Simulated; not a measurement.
# Cu2Te2, HSE06: a self-consistent calculation at fixed positions

Program: an electronic-structure code (development build), plane waves with its own PAW datasets. The cell matches entry 9011846 of the Crystallography Open Database, at 1.011 times its volume per atom.

## Input

Lengths are in Å, energies in eV and positions fractional. Keys for the starting density, mixing and convergence are left out.

```yaml
crystal:
  lattice:
    - [3.11116346, 0.0, 0.0]
    - [0.0, 4.03447649, 0.0]
    - [0.0, 0.0, 6.88470366]
  atoms:
    - { symbol: Cu, position: [0.0, 0.5, 0.449], spin: 1.0 }
    - { symbol: Cu, position: [0.5, 0.0, 0.551], spin: 1.0 }
    - { symbol: Te, position: [0.0, 0.0, 0.223] }
    - { symbol: Te, position: [0.5, 0.5, 0.777] }
kpoints:
  mp_grid: { grid: [4, 3, 2], shift: [0, 0, 0] }
magnetization:
  spin_polarized: true
scf:
  occupations: { method: gaussian, width: 0.1179 }
hamiltonian:
  pseudopotentials: { kind: paw }
  xc: hse06
basis:
  ecutwfc: 420
```

## Result

The hybrid ran on the mesh above. Its free energy and density were then corrected to a 6×5×3 mesh, by adding the change that a PBE run showed between the two meshes.

- Free energy: -27217.3307 eV per cell, -6804.3327 eV per atom (its zero depends on the PAW datasets)
- Valence electrons: 70
- k-points at the start of the run: 12
- Spin: collinear, with every site's spin moment under 0.01 μB

Electrons near each atom are the smooth valence density's integral over a sphere (radii in Å: Cu 1.40, Te 1.40). The spheres may overlap, only waves up to 11 Å⁻¹ are summed, and the values aren't ionic charges.

| Atom | Electrons |
|---|---|
| Cu 1 | 18.70 |
| Cu 2 | 18.70 |
| Te 3 | 14.13 |
| Te 4 | 14.13 |

Long-wave Fourier components of the smooth valence density, as its integral over the cell times exp(-iG·r), in electrons:

| h k l | d, Å | Re | Im |
|---|---|---|---|
| 0 0 1 | 6.885 | -29.2 | 0.00 |
| 0 1 1 | 3.481 | 0.00 | -10.9 |
| 0 1 -1 | 3.481 | 0.00 | 10.9 |
| 0 0 2 | 3.442 | 5.06 | 0.00 |
| 1 0 1 | 2.835 | 0.00 | -26.6 |
| 1 0 -1 | 2.835 | 0.00 | 26.6 |
| 0 1 2 | 2.619 | 0.00 | -21.8 |
| 0 1 -2 | 2.619 | 0.00 | 21.8 |
| 1 1 0 | 2.464 | -10.9 | 0.00 |
| 1 -1 0 | 2.464 | -10.9 | 0.00 |
| 1 1 1 | 2.320 | 26.6 | 0.00 |
| 1 1 -1 | 2.320 | 26.6 | 0.00 |
| 1 -1 1 | 2.320 | 26.6 | 0.00 |
| 1 -1 -1 | 2.320 | 26.6 | 0.00 |

This state isn't known to be the ground state.
